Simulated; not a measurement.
# Cs4As4Si2, PBE: a self-consistent calculation at fixed positions

Program: an electronic-structure code (development build), plane waves with its own PAW datasets. The cell is a crystal's, with a point defect. It was generated, and needn't be a real material.

## Input

Lengths are in Å, energies in eV and positions fractional. Keys for the starting density, mixing and convergence are left out.

```yaml
crystal:
  lattice:
    - [0.13182, -0.082301, 6.538097]
    - [7.353646, -3.790642, 3.465669]
    - [7.311931, 3.962321, -3.169484]
  atoms:
    - { symbol: Cs, position: [0.324116, 0.024992, 0.70212] }
    - { symbol: Cs, position: [0.669125, 0.979755, 0.312506] }
    - { symbol: Cs, position: [0.15868, 0.68924, 0.029138] }
    - { symbol: Cs, position: [0.836848, 0.308776, 0.981169] }
    - { symbol: As, position: [0.275126, 0.499726, 0.518856] }
    - { symbol: Si, position: [0.772249, 0.484753, 0.506113] }
    - { symbol: Si, position: [0.342394, 0.768798, 0.412493] }
    - { symbol: As, position: [0.650611, 0.248428, 0.584189] }
    - { symbol: As, position: [0.14773, 0.4481, 0.7209] }
    - { symbol: As, position: [0.833464, 0.57454, 0.252527] }
kpoints:
  mp_grid: { grid: [4, 3, 3], shift: [0.5, 0.5, 0.0] }
magnetization:
  spin_polarized: false
scf:
  occupations: { method: fermi_dirac }
  lower_state_search: "off"
hamiltonian:
  pseudopotentials: { kind: paw }
  xc: pbe
basis:
  ecutwfc: 420
```

## Result

- Free energy: -43380.8234 eV per cell, -4338.0823 eV per atom (its zero depends on the PAW datasets)
- Energy extrapolated to zero smearing: -43380.7998 eV per cell
- Valence electrons: 104
- k-points at the start of the run: 18
- Spin: not polarised

Electrons near each atom are the smooth valence density's integral over a sphere (radii in Å: Cs 1.40, As 1.40, Si 1.40). The spheres may overlap, only waves up to 11 Å⁻¹ are summed, and the values aren't ionic charges.

| Atom | Electrons |
|---|---|
| Cs 1 | 6.70 |
| Cs 2 | 6.69 |
| Cs 3 | 6.69 |
| Cs 4 | 6.69 |
| As 5 | 14.41 |
| Si 6 | 3.47 |
| Si 7 | 3.11 |
| As 8 | 14.21 |
| As 9 | 14.32 |
| As 10 | 14.06 |

Long-wave Fourier components of the smooth valence density, as its integral over the cell times exp(-iG·r), in electrons:

| h k l | d, Å | Re | Im |
|---|---|---|---|
| 0 1 1 | 7.327 | 32.5 | 8.07 |
| 0 0 1 | 6.862 | -25.1 | 6.50 |
| 0 1 0 | 6.727 | -32.9 | -9.26 |
| 1 1 0 | 6.059 | -7.18 | 16.6 |
| 1 0 -1 | 5.878 | -8.74 | 6.70 |
| 1 1 -1 | 5.037 | 8.84 | -21.1 |
| 1 0 0 | 4.910 | 4.25 | -0.99 |
| 1 2 0 | 4.181 | 14.4 | -20.0 |
| 1 1 1 | 4.169 | -12.3 | -11.6 |
| 0 1 2 | 4.165 | -14.6 | 0.72 |
| 1 0 -2 | 4.121 | -5.93 | -8.33 |
| 0 2 1 | 4.075 | -28.0 | -2.82 |
| 1 -1 -1 | 3.994 | 13.6 | -0.55 |
| 1 2 1 | 3.991 | 3.47 | 18.6 |

This state isn't known to be the ground state.
